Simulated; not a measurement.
# Pt3Sn, BLYP with spin-orbit coupling: a self-consistent calculation at fixed positions

Program: an electronic-structure code (development build), plane waves with its own PAW datasets. The cell is a known structure type with other elements put in, at an estimated volume. It was generated, and needn't be a real material.

## Input

Lengths are in Å, energies in eV and positions fractional. Keys for the starting density, mixing and convergence are left out.

```yaml
crystal:
  lattice:
    - [4.072754, 0.0, 0.0]
    - [0.0, 4.072754, 0.0]
    - [0.0, 0.0, 4.072754]
  atoms:
    - { symbol: Pt, position: [0.5, 0.5, 0.0] }
    - { symbol: Pt, position: [0.0, 0.5, 0.5] }
    - { symbol: Pt, position: [0.5, 0.0, 0.5] }
    - { symbol: Sn, position: [0.0, 0.0, 0.0] }
kpoints:
  mp_grid: { grid: [5, 5, 5], shift: [0.5, 0.5, 0.5] }
magnetization:
  noncollinear: true
  spin_orbit: true
scf:
  occupations: { method: fermi_dirac }
hamiltonian:
  pseudopotentials: { kind: paw_fr }
  xc: blyp
basis:
  ecutwfc: 420
```

## Result

- Free energy: -43795.9447 eV per cell, -10948.9862 eV per atom (its zero depends on the PAW datasets)
- Energy extrapolated to zero smearing: -43795.9248 eV per cell
- Valence electrons: 68
- k-points at the start of the run: 10
- Spin: spinor wavefunctions, with every site's spin moment under 0.01 μB

Electrons near each atom are the smooth valence density's integral over a sphere (radii in Å: Pt 1.40, Sn 1.40). The spheres may overlap, only waves up to 11 Å⁻¹ are summed, and the values aren't ionic charges.

| Atom | Electrons |
|---|---|
| Pt 1 | 17.01 |
| Pt 2 | 17.01 |
| Pt 3 | 17.01 |
| Sn 4 | 12.34 |

Long-wave Fourier components of the smooth valence density, as its integral over the cell times exp(-iG·r), in electrons:

| h k l | d, Å | Re | Im |
|---|---|---|---|
| 0 0 1 | 4.073 | -3.48 | 0.00 |
| 0 1 0 | 4.073 | -3.48 | 0.00 |
| 1 0 0 | 4.073 | -3.48 | 0.00 |
| 0 1 1 | 2.880 | -2.62 | 0.00 |
| 0 1 -1 | 2.880 | -2.62 | 0.00 |
| 1 0 1 | 2.880 | -2.62 | 0.00 |
| 1 0 -1 | 2.880 | -2.62 | 0.00 |
| 1 1 0 | 2.880 | -2.62 | 0.00 |
| 1 -1 0 | 2.880 | -2.62 | 0.00 |
| 1 1 1 | 2.351 | 31.0 | 0.00 |
| 1 1 -1 | 2.351 | 31.0 | 0.00 |
| 1 -1 1 | 2.351 | 31.0 | 0.00 |
| 1 -1 -1 | 2.351 | 31.0 | 0.00 |
| 0 0 2 | 2.036 | 25.1 | 0.00 |

This state isn't known to be the ground state.
